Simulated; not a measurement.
# Al2P2, a composed functional +U: a self-consistent calculation at fixed positions

Program: an electronic-structure code (development build), plane waves with its own PAW datasets. The cell is strained, with displaced atoms. It was generated, and needn't be a real material.

## Input

Lengths are in Å, energies in eV and positions fractional. Keys for the starting density, mixing and convergence are left out.

```yaml
crystal:
  lattice:
    - [-2.643218, 5.299352, 2.642981]
    - [2.681478, -0.00114, 2.683521]
    - [2.68496, 2.672858, -0.004623]
  atoms:
    - { symbol: Al, position: [0.988524, 0.972243, 0.984367] }
    - { symbol: Al, position: [0.484045, 0.384752, 0.061417] }
    - { symbol: P, position: [0.115858, 0.381793, 0.262022] }
    - { symbol: P, position: [0.567574, 0.798331, 0.28056] }
kpoints:
  mp_grid: { grid: [3, 6, 6], shift: [0.0, 0.0, 0.0] }
magnetization:
  spin_polarized: false
scf:
  occupations: { method: fermi_dirac }
  lower_state_search: "off"
hamiltonian:
  pseudopotentials: { kind: paw }
  xc: { exchange: { rpw86: 0.78, slater: 0.22 }, correlation: lyp }
  hubbard:
    projectors: all-electron-ortho-atomic
    sites: [{ species: P, l: p, u_eff: 1.03 }]
basis:
  ecutwfc: 420
```

## Result

- Free energy: -2590.8490 eV per cell, -647.7122 eV per atom (its zero depends on the PAW datasets)
- Energy extrapolated to zero smearing: -2590.8489 eV per cell
- Valence electrons: 16
- k-points at the start of the run: 56
- Spin: not polarised

Electrons near each atom are the smooth valence density's integral over a sphere (radii in Å: Al 1.40, P 1.39). The spheres may overlap, only waves up to 11 Å⁻¹ are summed, and the values aren't ionic charges.

| Atom | Electrons |
|---|---|
| Al 1 | 2.37 |
| Al 2 | 2.73 |
| P 3 | 4.96 |
| P 4 | 4.96 |

Eigenvalues of the Hubbard occupation matrices (for one spin):

- P 3 3p: 0.68 0.69 0.70
- P 4 3p: 0.69 0.69 0.70

Long-wave Fourier components of the smooth valence density, as its integral over the cell times exp(-iG·r), in electrons:

| h k l | d, Å | Re | Im |
|---|---|---|---|
| 1 0 0 | 6.118 | -0.66 | -1.08 |
| 0 1 0 | 3.236 | -0.79 | 0.27 |
| 0 1 1 | 3.233 | 0.58 | 0.65 |
| 1 0 1 | 3.227 | -0.35 | 0.55 |
| 0 0 1 | 3.096 | 0.58 | -4.30 |
| 1 -1 0 | 3.090 | 1.10 | 3.78 |
| 1 1 1 | 3.088 | -0.05 | 4.16 |
| 2 0 0 | 3.059 | 2.68 | -3.33 |
| 1 1 0 | 2.676 | -1.91 | -0.79 |
| 1 -1 -1 | 2.674 | -2.24 | -0.49 |
| 2 0 1 | 2.661 | -2.03 | -0.76 |
| 1 0 -1 | 2.454 | 0.38 | -0.34 |
| 2 -1 0 | 2.444 | 0.07 | -0.02 |
| 2 1 1 | 2.444 | 1.03 | -0.38 |

This state isn't known to be the ground state.
